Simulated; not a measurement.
# P4Au4Pb2, a composed functional: a self-consistent calculation at fixed positions

Program: an electronic-structure code (development build), plane waves with its own PAW datasets. The cell is a crystal's, with a point defect. It was generated, and needn't be a real material.

## Input

Lengths are in Å, energies in eV and positions fractional. Keys for the starting density, mixing and convergence are left out.

```yaml
crystal:
  lattice:
    - [3.224315, -0.01873, 0.022072]
    - [1.645063, -5.601541, 0.000223]
    - [-0.07651, -0.021335, -11.137267]
  atoms:
    - { symbol: P, position: [0.283507, 0.541244, 0.763778] }
    - { symbol: Au, position: [0.794004, 0.46403, 0.244578] }
    - { symbol: Au, position: [0.052251, 0.976184, 0.998918] }
    - { symbol: Au, position: [0.002719, 0.002182, 0.508081] }
    - { symbol: Pb, position: [0.491807, 0.086063, 0.761197] }
    - { symbol: Pb, position: [0.558023, 0.932458, 0.240726] }
    - { symbol: Au, position: [0.255255, 0.595286, 0.972674] }
    - { symbol: P, position: [0.810848, 0.418996, 0.477365] }
    - { symbol: P, position: [0.813664, 0.379722, 0.044585] }
    - { symbol: P, position: [0.2688, 0.590052, 0.556347] }
kpoints:
  mp_grid: { grid: [6, 3, 2], shift: [0.0, 0.0, 0.5] }
magnetization:
  spin_polarized: false
scf:
  occupations: { method: fermi_dirac }
  lower_state_search: "off"
hamiltonian:
  pseudopotentials: { kind: paw }
  xc: { exchange: { pbe: 0.6, rpbe: 0.4 }, correlation: lyp }
basis:
  ecutwfc: 420
```

## Result

- Free energy: -79381.3891 eV per cell, -7938.1389 eV per atom (its zero depends on the PAW datasets)
- Energy extrapolated to zero smearing: -79381.3137 eV per cell
- Valence electrons: 124
- k-points at the start of the run: 18
- Spin: not polarised

Electrons near each atom are the smooth valence density's integral over a sphere (radii in Å: P 1.39, Au 1.40, Pb 1.40). The spheres may overlap, only waves up to 11 Å⁻¹ are summed, and the values aren't ionic charges.

| Atom | Electrons |
|---|---|
| P 1 | 4.64 |
| Au 2 | 18.02 |
| Au 3 | 18.44 |
| Au 4 | 17.95 |
| Pb 5 | 12.06 |
| Pb 6 | 12.05 |
| Au 7 | 18.89 |
| P 8 | 5.19 |
| P 9 | 5.76 |
| P 10 | 5.23 |

Long-wave Fourier components of the smooth valence density, as its integral over the cell times exp(-iG·r), in electrons:

| h k l | d, Å | Re | Im |
|---|---|---|---|
| 0 0 1 | 11.136 | 16.3 | -9.80 |
| 0 1 0 | 5.592 | 10.6 | 5.18 |
| 0 0 2 | 5.568 | 14.8 | 0.53 |
| 0 1 1 | 5.005 | -6.77 | 19.0 |
| 0 1 -1 | 4.989 | -11.8 | -1.46 |
| 0 1 2 | 3.954 | 9.80 | 8.38 |
| 0 1 -2 | 3.938 | 13.0 | 13.7 |
| 0 0 3 | 3.712 | 4.66 | 19.4 |
| 1 1 0 | 3.107 | 18.9 | -2.26 |
| 0 1 3 | 3.098 | -17.5 | -4.17 |
| 1 0 0 | 3.088 | 12.2 | -2.33 |
| 0 1 -3 | 3.087 | 1.15 | 19.5 |
| 1 1 -1 | 3.003 | 25.0 | 2.10 |
| 1 0 -1 | 2.987 | -20.9 | -9.26 |

This state isn't known to be the ground state.
